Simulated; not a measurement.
# Pb2Ga4O8, a composed functional: a self-consistent calculation at fixed positions

Program: an electronic-structure code (development build), plane waves with its own PAW datasets. The cell is strained, with displaced atoms. It was generated, and needn't be a real material.

## Input

Lengths are in Å, energies in eV and positions fractional. Keys for the starting density, mixing and convergence are left out.

```yaml
crystal:
  lattice:
    - [2.800191, -0.017468, 4.583102]
    - [-0.027614, 8.522871, -0.015526]
    - [-2.557523, -0.00012, 4.631907]
  atoms:
    - { symbol: Pb, position: [0.073476, 0.24713, 0.972243] }
    - { symbol: Pb, position: [0.002768, 0.737162, 0.984437] }
    - { symbol: Ga, position: [0.356956, 0.03422, 0.353645] }
    - { symbol: Ga, position: [0.663698, 0.943813, 0.723009] }
    - { symbol: Ga, position: [0.682687, 0.534366, 0.737398] }
    - { symbol: Ga, position: [0.370823, 0.456986, 0.364355] }
    - { symbol: O, position: [0.385941, 0.047465, 0.009322] }
    - { symbol: O, position: [0.388791, 0.415625, 0.9969] }
    - { symbol: O, position: [0.999854, 0.989664, 0.672353] }
    - { symbol: O, position: [0.980696, 0.496677, 0.697357] }
    - { symbol: O, position: [0.640662, 0.828203, 0.36631] }
    - { symbol: O, position: [0.635183, 0.560882, 0.399032] }
    - { symbol: O, position: [0.59365, 0.751314, 0.90278] }
    - { symbol: O, position: [0.381093, 0.252488, 0.481884] }
kpoints:
  mp_grid: { grid: [4, 2, 4], shift: [0.0, 0.5, 0.5] }
magnetization:
  spin_polarized: false
scf:
  occupations: { method: fermi_dirac }
  lower_state_search: "off"
hamiltonian:
  pseudopotentials: { kind: paw }
  xc: { exchange: r2scan, correlation: pbesol }
basis:
  ecutwfc: 500
```

## Result

- Free energy: -43612.2522 eV per cell, -3115.1609 eV per atom (its zero depends on the PAW datasets)
- Energy extrapolated to zero smearing: -43612.2522 eV per cell
- Valence electrons: 128
- k-points at the start of the run: 16
- Spin: not polarised

Electrons near each atom are the smooth valence density's integral over a sphere (radii in Å: Pb 1.40, Ga 1.40, O 0.95). The spheres may overlap, only waves up to 11 Å⁻¹ are summed, and the values aren't ionic charges.

| Atom | Electrons |
|---|---|
| Pb 1 | 11.86 |
| Pb 2 | 11.91 |
| Ga 3 | 12.77 |
| Ga 4 | 13.48 |
| Ga 5 | 14.12 |
| Ga 6 | 13.09 |
| O 7 | 5.86 |
| O 8 | 5.79 |
| O 9 | 5.82 |
| O 10 | 5.98 |
| O 11 | 5.56 |
| O 12 | 5.78 |
| O 13 | 5.75 |
| O 14 | 5.74 |

Long-wave Fourier components of the smooth valence density, as the integral over the cell of the density times exp(-iG·r), in electrons:

| h k l | d, Å | Re | Im |
|---|---|---|---|
| 0 1 0 | 8.523 | -3.31 | 3.98 |
| 1 0 0 | 4.667 | -17.5 | -0.70 |
| 1 0 1 | 4.608 | -5.38 | 12.2 |
| 0 0 1 | 4.597 | 1.82 | 12.4 |
| 0 2 0 | 4.261 | 23.9 | 5.09 |
| 1 -1 0 | 4.106 | 27.5 | -4.38 |
| 1 1 0 | 4.080 | -26.4 | -4.23 |
| 1 -1 1 | 4.060 | -10.5 | 1.55 |
| 0 1 1 | 4.052 | -6.98 | 2.23 |
| 1 1 1 | 4.048 | 2.86 | -3.48 |
| 0 1 -1 | 4.040 | 9.29 | 3.74 |
| 1 -2 0 | 3.159 | -19.8 | 7.48 |
| 1 2 0 | 3.135 | -21.8 | -2.04 |
| 1 -2 1 | 3.135 | -37.9 | 12.1 |

This state isn't known to be the ground state.
